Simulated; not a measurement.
# FeF6Rb2Na, LDA: a self-consistent calculation at fixed positions

Program: an electronic-structure code (development build), plane waves with its own PAW datasets. The cell is a slab in vacuum. It was generated, and needn't be a real material.

## Input

Lengths are in Å, energies in eV and positions fractional. Keys for the starting density, mixing and convergence are left out.

```yaml
crystal:
  lattice:
    - [5.621983, 0.0, 0.0]
    - [2.93683, 5.137184, 0.0]
    - [0.0, 0.0, 17.661437]
  atoms:
    - { symbol: Fe, position: [0.225069, 0.212763, 0.174742] }
    - { symbol: F, position: [0.912038, 0.360704, 0.111124] }
    - { symbol: F, position: [0.071933, 0.060027, 0.240034] }
    - { symbol: F, position: [0.526557, 0.065923, 0.238997] }
    - { symbol: F, position: [0.358524, 0.364774, 0.111257] }
    - { symbol: F, position: [0.071495, 0.51317, 0.241637] }
    - { symbol: F, position: [0.377475, 0.905922, 0.11116] }
    - { symbol: Rb, position: [0.549292, 0.546101, 0.244371] }
    - { symbol: Rb, position: [0.872562, 0.883253, 0.105739] }
    - { symbol: Na, position: [0.541881, 0.538091, 0.038588] }
kpoints:
  mp_grid: { grid: [4, 4, 1], shift: [0.0, 0.5, 0.0] }
magnetization:
  spin_polarized: false
scf:
  occupations: { method: fermi_dirac }
hamiltonian:
  pseudopotentials: { kind: paw }
  xc: lda
basis:
  ecutwfc: 420
```

## Result

- Free energy: -16996.3934 eV per cell, -1699.6393 eV per atom (its zero depends on the PAW datasets)
- Energy extrapolated to zero smearing: -16996.2494 eV per cell
- Valence electrons: 85
- k-points at the start of the run: 8
- Spin: not polarised

Electrons near each atom are the smooth valence density's integral over a sphere (radii in Å: Fe 1.40, F 0.96, Rb 1.40, Na 1.40). The spheres may overlap, only waves up to 11 Å⁻¹ are summed, and the values aren't ionic charges.

| Atom | Electrons |
|---|---|
| Fe 1 | 16.83 |
| F 2 | 6.69 |
| F 3 | 6.63 |
| F 4 | 6.65 |
| F 5 | 6.72 |
| F 6 | 6.63 |
| F 7 | 6.68 |
| Rb 8 | 7.45 |
| Rb 9 | 7.45 |
| Na 10 | 8.32 |

Long-wave Fourier components of the smooth valence density, as its integral over the cell times exp(-iG·r), in electrons:

| h k l | d, Å | Re | Im |
|---|---|---|---|
| 0 0 1 | 17.661 | 40.1 | -64.9 |
| 0 0 2 | 8.831 | -24.6 | -47.6 |
| 0 0 3 | 5.887 | -25.5 | -0.36 |
| 0 1 0 | 5.137 | -3.19 | -16.2 |
| 1 1 0 | 4.982 | -10.4 | -10.4 |
| 0 1 1 | 4.933 | -19.5 | -7.28 |
| 0 1 -1 | 4.933 | 11.2 | -4.61 |
| 1 0 0 | 4.881 | -4.76 | -15.7 |
| 1 1 1 | 4.795 | -9.00 | 7.03 |
| 1 1 -1 | 4.795 | 5.34 | -18.8 |
| 1 0 1 | 4.704 | -20.3 | -5.52 |
| 1 0 -1 | 4.704 | 9.96 | -5.44 |
| 0 1 2 | 4.441 | -19.3 | 10.7 |
| 0 1 -2 | 4.441 | 4.93 | 12.4 |

This state isn't known to be the ground state.
